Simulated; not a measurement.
# Ca7N2Tl3, PBE: a self-consistent calculation at fixed positions

Program: an electronic-structure code (development build), plane waves with its own PAW datasets. The cell is strained, with displaced atoms. It was generated, and needn't be a real material.

## Input

Lengths are in Å, energies in eV and positions fractional. Keys for the starting density, mixing and convergence are left out.

```yaml
crystal:
  lattice:
    - [4.902081, 0.003636, 0.001324]
    - [2.441854, -12.421983, -0.006481]
    - [-0.001319, -0.002816, -4.899206]
  atoms:
    - { symbol: Ca, position: [0.010941, 0.005026, 0.97082] }
    - { symbol: "N", position: [0.10774, 0.783364, 0.942497] }
    - { symbol: "N", position: [0.921743, 0.202872, 0.968937] }
    - { symbol: Ca, position: [0.427738, 0.198496, 0.040722] }
    - { symbol: Ca, position: [0.579889, 0.816472, 0.009699] }
    - { symbol: Ca, position: [0.206712, 0.580367, 0.984203] }
    - { symbol: Ca, position: [0.752104, 0.376335, 0.028853] }
    - { symbol: Tl, position: [0.305909, 0.402563, 0.483579] }
    - { symbol: Tl, position: [0.683626, 0.587399, 0.465594] }
    - { symbol: Tl, position: [0.560309, 0.985458, 0.518791] }
    - { symbol: Ca, position: [0.068936, 0.793382, 0.501181] }
    - { symbol: Ca, position: [0.873907, 0.213266, 0.501444] }
kpoints:
  mp_grid: { grid: [4, 2, 4], shift: [0.0, 0.5, 0.0] }
magnetization:
  spin_polarized: false
scf:
  occupations: { method: fermi_dirac }
  lower_state_search: "off"
hamiltonian:
  pseudopotentials: { kind: paw }
  xc: pbe
basis:
  ecutwfc: 420
```

## Result

- Free energy: -47824.5416 eV per cell, -3985.3785 eV per atom (its zero depends on the PAW datasets)
- Energy extrapolated to zero smearing: -47824.4214 eV per cell
- Valence electrons: 119
- k-points at the start of the run: 16
- Spin: not polarised

Electrons near each atom are the smooth valence density's integral over a sphere (radii in Å: Ca 1.40, N 1.02, Tl 1.40). The spheres may overlap, only waves up to 11 Å⁻¹ are summed, and the values aren't ionic charges.

| Atom | Electrons |
|---|---|
| Ca 1 | 8.48 |
| N 2 | 4.68 |
| N 3 | 4.78 |
| Ca 4 | 8.53 |
| Ca 5 | 8.50 |
| Ca 6 | 8.43 |
| Ca 7 | 8.65 |
| Tl 8 | 11.38 |
| Tl 9 | 11.30 |
| Tl 10 | 11.38 |
| Ca 11 | 8.62 |
| Ca 12 | 8.57 |

Long-wave Fourier components of the smooth valence density, as its integral over the cell times exp(-iG·r), in electrons:

| h k l | d, Å | Re | Im |
|---|---|---|---|
| 0 1 0 | 12.424 | 0.12 | -2.21 |
| 0 2 0 | 6.212 | -2.65 | 4.45 |
| 0 0 1 | 4.899 | 1.28 | -0.95 |
| 1 0 0 | 4.811 | -0.79 | 5.06 |
| 1 1 0 | 4.808 | 7.83 | 6.08 |
| 0 1 1 | 4.559 | 2.78 | 3.12 |
| 0 1 -1 | 4.556 | 8.64 | -7.37 |
| 1 -1 0 | 4.221 | -2.16 | 3.44 |
| 1 2 0 | 4.216 | -6.33 | -4.29 |
| 0 3 0 | 4.141 | -4.65 | 5.55 |
| 0 2 1 | 3.849 | -10.0 | -0.90 |
| 0 2 -1 | 3.845 | -10.0 | -2.63 |
| 1 -2 0 | 3.493 | -12.3 | 2.50 |
| 1 3 0 | 3.487 | -14.5 | 0.33 |

This state isn't known to be the ground state.
